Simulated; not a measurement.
# Bi4Pt6S4, r2SCAN: a self-consistent calculation at fixed positions

Program: an electronic-structure code (development build), plane waves with its own PAW datasets. The cell is disordered. It was generated, and needn't be a real material.

## Input

Lengths are in Å, energies in eV and positions fractional. Keys for the starting density, mixing and convergence are left out.

```yaml
crystal:
  lattice:
    - [6.847589, 0.692063, 0.921377]
    - [1.449014, 7.976836, 0.061689]
    - [0.573666, 0.232594, 6.431657]
  atoms:
    - { symbol: Bi, position: [0.101521, 0.161707, 0.631134] }
    - { symbol: Bi, position: [0.580347, 0.774049, 0.077149] }
    - { symbol: Bi, position: [0.635373, 0.403981, 0.916039] }
    - { symbol: Bi, position: [0.385752, 0.164437, 0.176401] }
    - { symbol: Pt, position: [0.964115, 0.172936, 0.119444] }
    - { symbol: Pt, position: [0.158545, 0.823587, 0.372181] }
    - { symbol: Pt, position: [0.118756, 0.477185, 0.922569] }
    - { symbol: Pt, position: [0.418236, 0.716621, 0.691499] }
    - { symbol: Pt, position: [0.51609, 0.411251, 0.416408] }
    - { symbol: Pt, position: [0.980604, 0.860865, 0.885578] }
    - { symbol: S, position: [0.490151, 0.155065, 0.720779] }
    - { symbol: S, position: [0.005142, 0.452227, 0.362084] }
    - { symbol: S, position: [0.824198, 0.719664, 0.596049] }
    - { symbol: S, position: [0.732907, 0.963253, 0.332615] }
kpoints:
  mp_grid: { grid: [3, 3, 3], shift: [0.0, 0.5, 0.0] }
magnetization:
  spin_polarized: false
scf:
  occupations: { method: fermi_dirac }
  lower_state_search: "off"
hamiltonian:
  pseudopotentials: { kind: paw }
  xc: r2scan
basis:
  ecutwfc: 500
```

## Result

- Free energy: -128479.5408 eV per cell, -9177.1101 eV per atom (its zero depends on the PAW datasets)
- Energy extrapolated to zero smearing: -128479.3751 eV per cell
- Valence electrons: 192
- k-points at the start of the run: 14
- Spin: not polarised

Electrons near each atom are the smooth valence density's integral over a sphere (radii in Å: Bi 1.40, Pt 1.40, S 1.32). The spheres may overlap, only waves up to 11 Å⁻¹ are summed, and the values aren't ionic charges.

| Atom | Electrons |
|---|---|
| Bi 1 | 12.62 |
| Bi 2 | 12.69 |
| Bi 3 | 12.68 |
| Bi 4 | 12.74 |
| Pt 5 | 16.71 |
| Pt 6 | 16.63 |
| Pt 7 | 16.61 |
| Pt 8 | 16.68 |
| Pt 9 | 16.63 |
| Pt 10 | 16.66 |
| S 11 | 5.10 |
| S 12 | 5.03 |
| S 13 | 5.02 |
| S 14 | 5.08 |

Long-wave Fourier components of the smooth valence density, as its integral over the cell times exp(-iG·r), in electrons:

| h k l | d, Å | Re | Im |
|---|---|---|---|
| 0 1 0 | 7.794 | -1.30 | 1.30 |
| 1 0 0 | 6.518 | 4.94 | -16.4 |
| 0 0 1 | 6.298 | 15.6 | 0.51 |
| 1 1 0 | 5.833 | 23.8 | -5.72 |
| 1 0 1 | 5.114 | 17.0 | 17.0 |
| 0 1 -1 | 4.905 | 14.8 | 4.98 |
| 0 1 1 | 4.892 | -16.0 | -17.8 |
| 1 1 1 | 4.756 | -13.9 | 3.75 |
| 1 -1 0 | 4.445 | 19.4 | -0.13 |
| 1 0 -1 | 4.108 | 11.5 | 8.74 |
| 1 1 -1 | 3.922 | -17.0 | 0.19 |
| 1 -1 1 | 3.917 | -9.97 | 17.0 |
| 0 2 0 | 3.897 | -24.7 | 16.5 |
| 1 2 0 | 3.830 | -2.86 | 5.66 |

This state isn't known to be the ground state.
